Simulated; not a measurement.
# CrCaF6, r2SCAN +U: a self-consistent calculation at fixed positions

Program: an electronic-structure code (development build), plane waves with its own PAW datasets. The cell is strained, with displaced atoms. It was generated, and needn't be a real material.

## Input

Lengths are in Å, energies in eV and positions fractional. Keys for the starting density, mixing and convergence are left out.

```yaml
crystal:
  lattice:
    - [2.718322, 4.669112, 0.050311]
    - [-2.830082, 4.733636, 0.08259]
    - [0.008715, -3.06641, 4.882412]
  atoms:
    - { symbol: Cr, position: [0.999023, 0.990461, 0.983461] }
    - { symbol: Ca, position: [0.490428, 0.480322, 0.478583] }
    - { symbol: F, position: [0.229482, 0.620888, 0.784851] }
    - { symbol: F, position: [0.905275, 0.240154, 0.77188] }
    - { symbol: F, position: [0.615051, 0.913089, 0.746514] }
    - { symbol: F, position: [0.791364, 0.379729, 0.232044] }
    - { symbol: F, position: [0.054328, 0.80315, 0.220928] }
    - { symbol: F, position: [0.368231, 0.066877, 0.215618] }
kpoints:
  mp_grid: { grid: [4, 4, 4], shift: [0.0, 0.0, 0.0] }
magnetization:
  spin_polarized: true
scf:
  occupations: { method: gaussian, width: 0.1097 }
hamiltonian:
  pseudopotentials: { kind: paw }
  xc: r2scan
  hubbard:
    projectors: all-electron-ortho-atomic
    sites: [{ species: Cr, l: d, u_eff: 5.81 }]
basis:
  ecutwfc: 500
```

## Result

- Free energy: -10066.4339 eV per cell, -1258.3042 eV per atom (its zero depends on the PAW datasets)
- Energy extrapolated to zero smearing: -10066.4157 eV per cell
- Valence electrons: 66
- k-points at the start of the run: 36
- Spin: collinear
- Total spin moment of the cell: about 2.0 μB

Electrons near each atom are the smooth valence density's integral over a sphere (radii in Å: Cr 1.40, Ca 1.40, F 0.96). The spheres may overlap, only waves up to 11 Å⁻¹ are summed, and the values aren't ionic charges. The spin moments are the program's own, from other spheres that don't overlap.

| Atom | Electrons | Spin moment, μB |
|---|---|---|
| Cr 1 | 13.50 | 2.33 |
| Ca 2 | 8.33 | 0.00 |
| F 3 | 6.69 | -0.12 |
| F 4 | 6.69 | -0.13 |
| F 5 | 6.65 | -0.18 |
| F 6 | 6.65 | -0.17 |
| F 7 | 6.69 | -0.13 |
| F 8 | 6.69 | -0.12 |

Eigenvalues of the Hubbard occupation matrices (spin up; spin down):

- Cr 1 3d: 0.25 0.27 0.83 0.96 0.96; 0.06 0.06 0.06 0.17 0.18

Long-wave Fourier components of the smooth valence density, as its integral over the cell times exp(-iG·r), in electrons:

| h k l | d, Å | Re | Im |
|---|---|---|---|
| 0 0 1 | 4.925 | 9.32 | 0.26 |
| 0 1 0 | 4.620 | 8.34 | 0.15 |
| 1 0 0 | 4.510 | 8.45 | 0.44 |
| 1 1 -1 | 4.443 | 9.36 | -0.67 |
| 1 1 0 | 4.016 | 19.5 | 0.01 |
| 0 1 -1 | 3.997 | 19.3 | 1.31 |
| 1 0 -1 | 3.975 | 20.4 | -1.15 |
| 0 1 1 | 2.968 | 12.4 | 1.38 |
| 1 0 1 | 2.917 | 13.6 | -1.13 |
| 1 1 -2 | 2.866 | 13.3 | -2.63 |
| 1 -1 0 | 2.773 | -0.59 | -0.98 |
| 1 2 -1 | 2.755 | -2.25 | 2.49 |
| 2 1 -1 | 2.701 | 0.21 | -0.21 |
| 1 1 1 | 2.533 | 1.05 | 0.01 |

This state isn't known to be the ground state.
